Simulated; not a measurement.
# K4Au2Pd3SbS4, PBE: a self-consistent calculation at fixed positions

Program: an electronic-structure code (development build), plane waves with its own PAW datasets. The cell is a stack of two films. It was generated, and needn't be a real material.

## Input

Lengths are in Å, energies in eV and positions fractional. Keys for the starting density, mixing and convergence are left out.

```yaml
crystal:
  lattice:
    - [5.838082, 0.022419, -0.06506]
    - [-0.690883, 5.72757, -0.028656]
    - [-0.119361, -0.068118, 10.754472]
  atoms:
    - { symbol: K, position: [0.4776, 0.473326, 0.318616] }
    - { symbol: K, position: [0.993507, 0.340703, 0.081603] }
    - { symbol: K, position: [0.364712, 0.953453, 0.174042] }
    - { symbol: K, position: [0.887932, 0.084112, 0.415359] }
    - { symbol: Au, position: [0.820409, 0.800886, 0.133491] }
    - { symbol: Au, position: [0.000172, 0.624146, 0.370794] }
    - { symbol: Pd, position: [0.21514, 0.223622, 0.886491] }
    - { symbol: Pd, position: [0.207813, 0.722362, 0.664034] }
    - { symbol: Pd, position: [0.724068, 0.249148, 0.653848] }
    - { symbol: Sb, position: [0.724443, 0.729525, 0.890943] }
    - { symbol: S, position: [0.97305, 0.968693, 0.769968] }
    - { symbol: S, position: [0.965707, 0.493069, 0.537884] }
    - { symbol: S, position: [0.464951, 0.476613, 0.763061] }
    - { symbol: S, position: [0.477489, 0.988272, 0.552711] }
kpoints:
  mp_grid: { grid: [3, 3, 2], shift: [0.5, 0.0, 0.0] }
magnetization:
  spin_polarized: false
scf:
  occupations: { method: fermi_dirac }
  lower_state_search: "off"
hamiltonian:
  pseudopotentials: { kind: paw }
  xc: pbe
basis:
  ecutwfc: 420
```

## Result

- Free energy: -63460.2888 eV per cell, -4532.8778 eV per atom (its zero depends on the PAW datasets)
- Energy extrapolated to zero smearing: -63460.1916 eV per cell
- Valence electrons: 167
- k-points at the start of the run: 10
- Spin: not polarised

Electrons near each atom are the smooth valence density's integral over a sphere (radii in Å: K 1.40, Au 1.40, Pd 1.40, Sb 1.40, S 1.32). The spheres may overlap, only waves up to 11 Å⁻¹ are summed, and the values aren't ionic charges.

| Atom | Electrons |
|---|---|
| K 1 | 7.88 |
| K 2 | 7.97 |
| K 3 | 7.89 |
| K 4 | 8.02 |
| Au 5 | 17.88 |
| Au 6 | 18.29 |
| Pd 7 | 17.34 |
| Pd 8 | 17.42 |
| Pd 9 | 17.47 |
| Sb 10 | 13.23 |
| S 11 | 5.54 |
| S 12 | 6.23 |
| S 13 | 5.46 |
| S 14 | 5.39 |

Long-wave Fourier components of the smooth valence density, as its integral over the cell times exp(-iG·r), in electrons:

| h k l | d, Å | Re | Im |
|---|---|---|---|
| 0 0 1 | 10.752 | -4.27 | 13.6 |
| 1 0 0 | 5.798 | 27.6 | 11.0 |
| 0 1 0 | 5.730 | -5.91 | 15.4 |
| 0 0 2 | 5.376 | -13.2 | -3.98 |
| 1 0 -1 | 5.154 | -13.9 | 11.2 |
| 0 1 -1 | 5.083 | -6.48 | -1.94 |
| 1 0 1 | 5.053 | 6.94 | -9.99 |
| 0 1 1 | 5.030 | 28.0 | 2.83 |
| 1 -1 0 | 4.335 | 0.70 | -7.57 |
| 1 -1 -1 | 4.032 | 52.5 | 12.6 |
| 1 -1 1 | 4.009 | 44.5 | 1.87 |
| 1 0 -2 | 3.989 | -0.88 | -0.86 |
| 0 1 -2 | 3.945 | -3.84 | 5.60 |
| 1 0 2 | 3.897 | 20.2 | 12.7 |

This state isn't known to be the ground state.
